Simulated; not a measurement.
# TmSe, PBE: a self-consistent calculation at fixed positions

Program: an electronic-structure code (development build), plane waves with its own PAW datasets. The cell is a crystal's, with a point defect. It was generated, and needn't be a real material.

## Input

Lengths are in Å, energies in eV and positions fractional. Keys for the starting density, mixing and convergence are left out.

```yaml
crystal:
  lattice:
    - [0.02335, 2.855951, 2.829988]
    - [2.759098, 0.026022, 2.827316]
    - [2.780066, 2.874247, 0.005054]
  atoms:
    - { symbol: Tm, position: [0.997698, 0.028746, 0.017374] }
    - { symbol: Se, position: [0.494977, 0.508211, 0.462863] }
kpoints:
  mp_grid: { grid: [6, 6, 6], shift: [0.5, 0.0, 0.0] }
magnetization:
  spin_polarized: true
scf:
  occupations: { method: fermi_dirac, width: 0.0582 }
hamiltonian:
  pseudopotentials: { kind: paw }
  xc: pbe
basis:
  ecutwfc: 420
```

## Result

- Free energy: -18384.1222 eV per cell, -9192.0611 eV per atom (its zero depends on the PAW datasets)
- Energy extrapolated to zero smearing: -18384.0737 eV per cell
- Valence electrons: 39
- k-points at the start of the run: 108
- Spin: collinear
- Total spin moment of the cell: about 1.1 μB

Electrons near each atom are the smooth valence density's integral over a sphere (radii in Å: Tm 1.40, Se 1.40). The spheres may overlap, only waves up to 11 Å⁻¹ are summed, and the values aren't ionic charges. The spin moments are the program's own, from other spheres that don't overlap.

| Atom | Electrons | Spin moment, μB |
|---|---|---|
| Tm 1 | 20.99 | 1.20 |
| Se 2 | 15.31 | 0.00 |

Long-wave Fourier components of the smooth valence density, as the integral over the cell of the density times exp(-iG·r), in electrons:

| h k l | d, Å | Re | Im |
|---|---|---|---|
| 1 1 1 | 3.267 | 4.65 | -6.98 |
| 0 0 1 | 3.259 | 5.22 | -4.49 |
| 1 0 0 | 3.231 | 4.99 | -0.12 |
| 0 1 0 | 3.227 | 4.74 | -2.37 |
| 1 0 1 | 2.852 | 25.5 | 1.32 |
| 1 1 0 | 2.826 | 25.6 | -2.73 |
| 0 1 1 | 2.758 | 24.5 | -2.41 |
| 2 1 1 | 2.010 | 18.9 | -1.12 |
| 0 1 -1 | 2.005 | 19.1 | -3.03 |
| 1 1 2 | 1.998 | 17.8 | -1.00 |
| 1 2 1 | 1.974 | 17.9 | -3.82 |
| 1 0 -1 | 1.973 | 18.9 | -0.13 |
| 1 -1 0 | 1.967 | 18.8 | 2.84 |
| 2 1 2 | 1.722 | 3.39 | -6.62 |

This state isn't known to be the ground state. An open f shell has many self-consistent states, and a run often ends in a higher one.
